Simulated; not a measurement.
# Cd2C4N4, PBE: a self-consistent calculation at fixed positions

Program: an electronic-structure code (development build), plane waves with its own PAW datasets. The cell is strained, with displaced atoms. It was generated, and needn't be a real material.

## Input

Lengths are in Å, energies in eV and positions fractional. Keys for the starting density, mixing and convergence are left out.

```yaml
crystal:
  lattice:
    - [6.141924, -0.053093, -0.006188]
    - [-0.053093, 6.197608, 0.023128]
    - [-0.006188, 0.023128, 6.233442]
  atoms:
    - { symbol: Cd, position: [0.501094, 0.495408, 0.501766] }
    - { symbol: C, position: [0.194399, 0.200887, 0.188495] }
    - { symbol: C, position: [0.185105, 0.818911, 0.813133] }
    - { symbol: C, position: [0.810468, 0.808243, 0.18653] }
    - { symbol: C, position: [0.807692, 0.1864, 0.81111] }
    - { symbol: Cd, position: [0.9978, 0.994382, 0.001103] }
    - { symbol: "N", position: [0.298827, 0.297194, 0.300186] }
    - { symbol: "N", position: [0.297923, 0.711519, 0.70328] }
    - { symbol: "N", position: [0.700188, 0.700019, 0.306293] }
    - { symbol: "N", position: [0.700469, 0.310862, 0.708791] }
kpoints:
  mp_grid: { grid: [3, 3, 3], shift: [0.5, 0.0, 0.5] }
magnetization:
  spin_polarized: false
scf:
  occupations: { method: fermi_dirac }
  lower_state_search: "off"
hamiltonian:
  pseudopotentials: { kind: paw }
  xc: pbe
basis:
  ecutwfc: 420
```

## Result

- Free energy: -19043.8723 eV per cell, -1904.3872 eV per atom (its zero depends on the PAW datasets)
- Energy extrapolated to zero smearing: -19043.8723 eV per cell
- Valence electrons: 76
- k-points at the start of the run: 14
- Spin: not polarised

Electrons near each atom are the smooth valence density's integral over a sphere (radii in Å: Cd 1.40, C 1.06, N 1.02). The spheres may overlap, only waves up to 11 Å⁻¹ are summed, and the values aren't ionic charges.

| Atom | Electrons |
|---|---|
| Cd 1 | 18.86 |
| C 2 | 4.79 |
| C 3 | 4.55 |
| C 4 | 4.50 |
| C 5 | 4.46 |
| Cd 6 | 19.49 |
| N 7 | 5.46 |
| N 8 | 5.25 |
| N 9 | 5.25 |
| N 10 | 5.25 |

Long-wave Fourier components of the smooth valence density, as the integral over the cell of the density times exp(-iG·r), in electrons:

| h k l | d, Å | Re | Im |
|---|---|---|---|
| 0 0 1 | 6.233 | -0.08 | 0.25 |
| 0 1 0 | 6.197 | -0.34 | 0.18 |
| 1 0 0 | 6.141 | -0.36 | 0.35 |
| 0 1 1 | 4.411 | 35.4 | 0.77 |
| 1 -1 0 | 4.400 | 35.9 | -1.58 |
| 1 0 -1 | 4.379 | 35.8 | 0.31 |
| 0 1 -1 | 4.378 | 35.8 | 0.71 |
| 1 0 1 | 4.370 | 35.4 | -0.10 |
| 1 1 0 | 4.325 | 35.1 | 0.74 |
| 1 -1 -1 | 3.606 | -0.69 | 21.7 |
| 1 -1 1 | 3.583 | 0.57 | -21.2 |
| 1 1 1 | 3.560 | 1.08 | 22.5 |
| 1 1 -1 | 3.547 | -0.03 | -21.0 |
| 0 0 2 | 3.117 | 9.71 | 0.15 |

This state isn't known to be the ground state.
